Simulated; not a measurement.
# CuZn2Au, PBEsol: a self-consistent calculation at fixed positions

Program: an electronic-structure code (development build), plane waves with its own PAW datasets. The cell is a crystal's, with a point defect. It was generated, and needn't be a real material.

## Input

Lengths are in Å, energies in eV and positions fractional. Keys for the starting density, mixing and convergence are left out.

```yaml
crystal:
  lattice:
    - [-0.05847, 3.06699, 3.140371]
    - [3.024626, -0.015556, 3.097457]
    - [3.07138, 3.07083, -0.06231]
  atoms:
    - { symbol: Cu, position: [0.983368, 0.016217, 0.996108] }
    - { symbol: Zn, position: [0.291462, 0.262416, 0.206077] }
    - { symbol: Zn, position: [0.754824, 0.74353, 0.712109] }
    - { symbol: Au, position: [0.491184, 0.511259, 0.493237] }
kpoints:
  mp_grid: { grid: [5, 5, 5], shift: [0.5, 0.5, 0.5] }
magnetization:
  spin_polarized: false
scf:
  occupations: { method: methfessel_paxton, width: 0.1 }
  lower_state_search: "off"
hamiltonian:
  pseudopotentials: { kind: paw }
  xc: pbesol
basis:
  ecutwfc: 420
```

## Result

- Free energy: -26158.0445 eV per cell, -6539.5111 eV per atom (its zero depends on the PAW datasets)
- Energy extrapolated to zero smearing: -26158.0441 eV per cell
- Valence electrons: 62
- k-points at the start of the run: 63
- Spin: not polarised

Electrons near each atom are the smooth valence density's integral over a sphere (radii in Å: Cu 1.40, Zn 1.40, Au 1.40). The spheres may overlap, only waves up to 11 Å⁻¹ are summed, and the values aren't ionic charges.

| Atom | Electrons |
|---|---|
| Cu 1 | 18.45 |
| Zn 2 | 11.38 |
| Zn 3 | 11.37 |
| Au 4 | 17.97 |

Long-wave Fourier components of the smooth valence density, as its integral over the cell times exp(-iG·r), in electrons:

| h k l | d, Å | Re | Im |
|---|---|---|---|
| 0 0 1 | 3.623 | 2.54 | -0.10 |
| 1 0 0 | 3.617 | 0.03 | 1.20 |
| 0 1 0 | 3.552 | 1.12 | -0.63 |
| 1 1 1 | 3.528 | 5.10 | 0.33 |
| 1 1 0 | 3.149 | 10.3 | 2.65 |
| 1 0 1 | 3.077 | 9.61 | 1.17 |
| 0 1 1 | 3.076 | 10.0 | -5.55 |
| 1 0 -1 | 2.238 | 33.3 | -4.29 |
| 0 1 -1 | 2.208 | 33.4 | -6.19 |
| 2 1 1 | 2.194 | 33.3 | 1.57 |
| 1 -1 0 | 2.180 | 33.3 | 1.77 |
| 1 1 2 | 2.171 | 32.6 | 5.78 |
| 1 2 1 | 2.164 | 33.1 | -0.27 |
| 1 1 -1 | 1.911 | 2.34 | 1.11 |

This state isn't known to be the ground state.
